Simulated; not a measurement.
# Rh2Pd2Sr, a composed functional: a self-consistent calculation at fixed positions

Program: an electronic-structure code (development build), plane waves with its own PAW datasets. The cell is a known structure type with other elements put in, at an estimated volume. It was generated, and needn't be a real material.

## Input

Lengths are in Å, energies in eV and positions fractional. Keys for the starting density, mixing and convergence are left out.

```yaml
crystal:
  lattice:
    - [0.0, 4.078927, 0.0]
    - [4.078927, 0.0, 0.0]
    - [2.039463, 2.039463, -4.67379]
  atoms:
    - { symbol: Rh, position: [0.386, 0.386, 0.228] }
    - { symbol: Rh, position: [0.614, 0.614, 0.772] }
    - { symbol: Pd, position: [0.75, 0.25, 0.5] }
    - { symbol: Pd, position: [0.25, 0.75, 0.5] }
    - { symbol: Sr, position: [0.0, 0.0, 0.0] }
kpoints:
  mp_grid: { grid: [5, 5, 4], shift: [0.0, 0.0, 0.0] }
magnetization:
  spin_polarized: false
scf:
  occupations: { method: gaussian, width: 0.2384 }
  lower_state_search: "off"
hamiltonian:
  pseudopotentials: { kind: paw }
  xc:
    exchange: { pbe: { weight: 1.0, kappa: 1.115, mu: 0.2149 } }
    correlation: pbe
basis:
  ecutwfc: 420
```

## Result

- Free energy: -30296.2920 eV per cell, -6059.2584 eV per atom (its zero depends on the PAW datasets)
- Energy extrapolated to zero smearing: -30296.2166 eV per cell
- Valence electrons: 80
- k-points at the start of the run: 33
- Spin: not polarised

Electrons near each atom are the smooth valence density's integral over a sphere (radii in Å: Rh 1.40, Pd 1.40, Sr 1.40). The spheres may overlap, only waves up to 11 Å⁻¹ are summed, and the values aren't ionic charges.

| Atom | Electrons |
|---|---|
| Rh 1 | 17.10 |
| Rh 2 | 17.10 |
| Pd 3 | 17.85 |
| Pd 4 | 17.85 |
| Sr 5 | 8.30 |

Long-wave Fourier components of the smooth valence density, as its integral over the cell times exp(-iG·r), in electrons:

| h k l | d, Å | Re | Im |
|---|---|---|---|
| 0 0 1 | 4.674 | -18.9 | 0.00 |
| 0 1 1 | 3.739 | -13.0 | 0.00 |
| 1 0 1 | 3.739 | -13.0 | 0.00 |
| 0 1 0 | 3.739 | -13.0 | 0.00 |
| 1 0 0 | 3.739 | -13.0 | 0.00 |
| 1 1 1 | 2.884 | 2.54 | 0.00 |
| 1 -1 0 | 2.884 | 2.54 | 0.00 |
| 0 1 2 | 2.476 | 13.2 | 0.00 |
| 1 0 2 | 2.476 | 13.2 | 0.00 |
| 0 1 -1 | 2.476 | 13.2 | 0.00 |
| 1 0 -1 | 2.476 | 13.2 | 0.00 |
| 1 1 2 | 2.454 | 25.2 | 0.00 |
| 1 -1 1 | 2.454 | 25.2 | 0.00 |
| 1 -1 -1 | 2.454 | 25.2 | 0.00 |

This state isn't known to be the ground state.
